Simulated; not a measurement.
# Al2F6, PBE: a self-consistent calculation at fixed positions

Program: an electronic-structure code (development build), plane waves with its own PAW datasets. The cell is a known structure type with other elements put in, at an estimated volume. It was generated, and needn't be a real material.

## Input

Lengths are in Å, energies in eV and positions fractional. Keys for the starting density, mixing and convergence are left out.

```yaml
crystal:
  lattice:
    - [5.242318, 0.0, 0.0]
    - [-2.621159, 4.539981, 0.0]
    - [-2.621159, 1.513324, 4.543745]
  atoms:
    - { symbol: Al, position: [0.0, 0.0, 0.0] }
    - { symbol: Al, position: [0.5, 0.5, 0.5] }
    - { symbol: F, position: [0.6501, 0.75, 0.75] }
    - { symbol: F, position: [0.25, 0.1501, 0.75] }
    - { symbol: F, position: [0.8499, 0.3499, 0.75] }
    - { symbol: F, position: [0.3499, 0.25, 0.25] }
    - { symbol: F, position: [0.75, 0.8499, 0.25] }
    - { symbol: F, position: [0.1501, 0.6501, 0.25] }
kpoints:
  mp_grid: { grid: [4, 4, 4], shift: [0.0, 0.0, 0.0] }
magnetization:
  spin_polarized: false
scf:
  occupations: { method: gaussian, width: 0.212 }
  lower_state_search: "off"
hamiltonian:
  pseudopotentials: { kind: paw }
  xc: pbe
basis:
  ecutwfc: 420
```

## Result

- Free energy: -5935.2951 eV per cell, -741.9119 eV per atom (its zero depends on the PAW datasets)
- Energy extrapolated to zero smearing: -5935.2951 eV per cell
- Valence electrons: 48
- k-points at the start of the run: 13
- Spin: not polarised

Electrons near each atom are the smooth valence density's integral over a sphere (radii in Å: Al 1.40, F 0.96). The spheres may overlap, only waves up to 11 Å⁻¹ are summed, and the values aren't ionic charges.

| Atom | Electrons |
|---|---|
| Al 1 | 2.67 |
| Al 2 | 2.67 |
| F 3 | 6.73 |
| F 4 | 6.73 |
| F 5 | 6.73 |
| F 6 | 6.73 |
| F 7 | 6.73 |
| F 8 | 6.73 |

Long-wave Fourier components of the smooth valence density, as its integral over the cell times exp(-iG·r), in electrons:

| h k l | d, Å | Re | Im |
|---|---|---|---|
| 0 1 1 | 3.779 | 8.83 | 0.00 |
| 1 0 -1 | 3.779 | 8.83 | 0.00 |
| 1 -1 0 | 3.779 | 8.83 | 0.00 |
| 1 0 1 | 2.725 | -6.13 | 0.00 |
| 1 -1 -2 | 2.725 | -6.13 | 0.00 |
| 0 1 -1 | 2.725 | -6.13 | 0.00 |
| 1 1 0 | 2.621 | -13.0 | 0.00 |
| 2 -1 -1 | 2.621 | -13.0 | 0.00 |
| 1 -2 -1 | 2.621 | -13.0 | 0.00 |
| 0 0 2 | 2.272 | -27.2 | 0.00 |
| 1 1 1 | 2.271 | 19.2 | 0.00 |
| 1 1 -1 | 2.271 | -19.2 | 0.00 |
| 1 -2 0 | 2.271 | 19.2 | 0.00 |
| 1 -2 -2 | 2.271 | -19.2 | 0.00 |

This state isn't known to be the ground state.
